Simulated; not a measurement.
# Br6C2H2, PBE: a self-consistent calculation at fixed positions

Program: an electronic-structure code (development build), plane waves with its own PAW datasets. The cell is strained, with displaced atoms. It was generated, and needn't be a real material.

## Input

Lengths are in Å, energies in eV and positions fractional. Keys for the starting density, mixing and convergence are left out.

```yaml
crystal:
  lattice:
    - [3.146602, 5.595435, 0.056683]
    - [-3.14515, 5.594597, 0.046728]
    - [0.01147, 0.068789, 7.289796]
  atoms:
    - { symbol: Br, position: [0.685506, 0.948965, 0.990625] }
    - { symbol: Br, position: [0.057191, 0.640399, 0.509659] }
    - { symbol: Br, position: [0.360488, 0.699243, 0.003237] }
    - { symbol: Br, position: [0.297475, 0.071642, 0.503681] }
    - { symbol: Br, position: [0.939655, 0.36784, 0.000376] }
    - { symbol: Br, position: [0.64151, 0.300377, 0.503146] }
    - { symbol: C, position: [0.668536, 0.667212, 0.080816] }
    - { symbol: C, position: [0.332165, 0.348078, 0.572981] }
    - { symbol: H, position: [0.660539, 0.670954, 0.233413] }
    - { symbol: H, position: [0.320001, 0.338245, 0.730354] }
kpoints:
  mp_grid: { grid: [4, 4, 3], shift: [0.0, 0.0, 0.0] }
magnetization:
  spin_polarized: false
scf:
  occupations: { method: cold, width: 0.2355 }
  lower_state_search: "off"
hamiltonian:
  pseudopotentials: { kind: paw }
  xc: pbe
basis:
  ecutwfc: 420
```

## Result

- Free energy: -17231.9139 eV per cell, -1723.1914 eV per atom (its zero depends on the PAW datasets)
- Energy extrapolated to zero smearing: -17231.9139 eV per cell
- Valence electrons: 52
- k-points at the start of the run: 26
- Spin: not polarised

Electrons near each atom are the smooth valence density's integral over a sphere (radii in Å: Br 1.40, C 1.06, H 0.66). The spheres may overlap, only waves up to 11 Å⁻¹ are summed, and the values aren't ionic charges.

| Atom | Electrons |
|---|---|
| Br 1 | 6.13 |
| Br 2 | 6.27 |
| Br 3 | 6.13 |
| Br 4 | 6.14 |
| Br 5 | 6.21 |
| Br 6 | 6.19 |
| C 7 | 4.01 |
| C 8 | 4.08 |
| H 9 | 0.84 |
| H 10 | 0.80 |

Long-wave Fourier components of the smooth valence density, as its integral over the cell times exp(-iG·r), in electrons:

| h k l | d, Å | Re | Im |
|---|---|---|---|
| 0 0 1 | 7.289 | -0.08 | 0.68 |
| 1 1 0 | 5.594 | -4.81 | 0.20 |
| 1 0 0 | 5.485 | -4.54 | -0.13 |
| 0 1 0 | 5.484 | -4.78 | -0.27 |
| 1 1 1 | 4.478 | -4.37 | -10.2 |
| 1 0 1 | 4.408 | 2.97 | 9.77 |
| 1 1 -1 | 4.398 | 3.86 | -9.66 |
| 0 1 1 | 4.396 | 3.73 | 9.86 |
| 0 1 -1 | 4.369 | -3.16 | 9.64 |
| 1 0 -1 | 4.358 | -3.92 | 9.22 |
| 0 0 2 | 3.644 | 23.8 | -5.43 |
| 2 1 0 | 3.208 | -2.39 | -0.15 |
| 1 2 0 | 3.208 | -2.58 | 0.12 |
| 1 -1 0 | 3.146 | -2.70 | 0.15 |

This state isn't known to be the ground state.
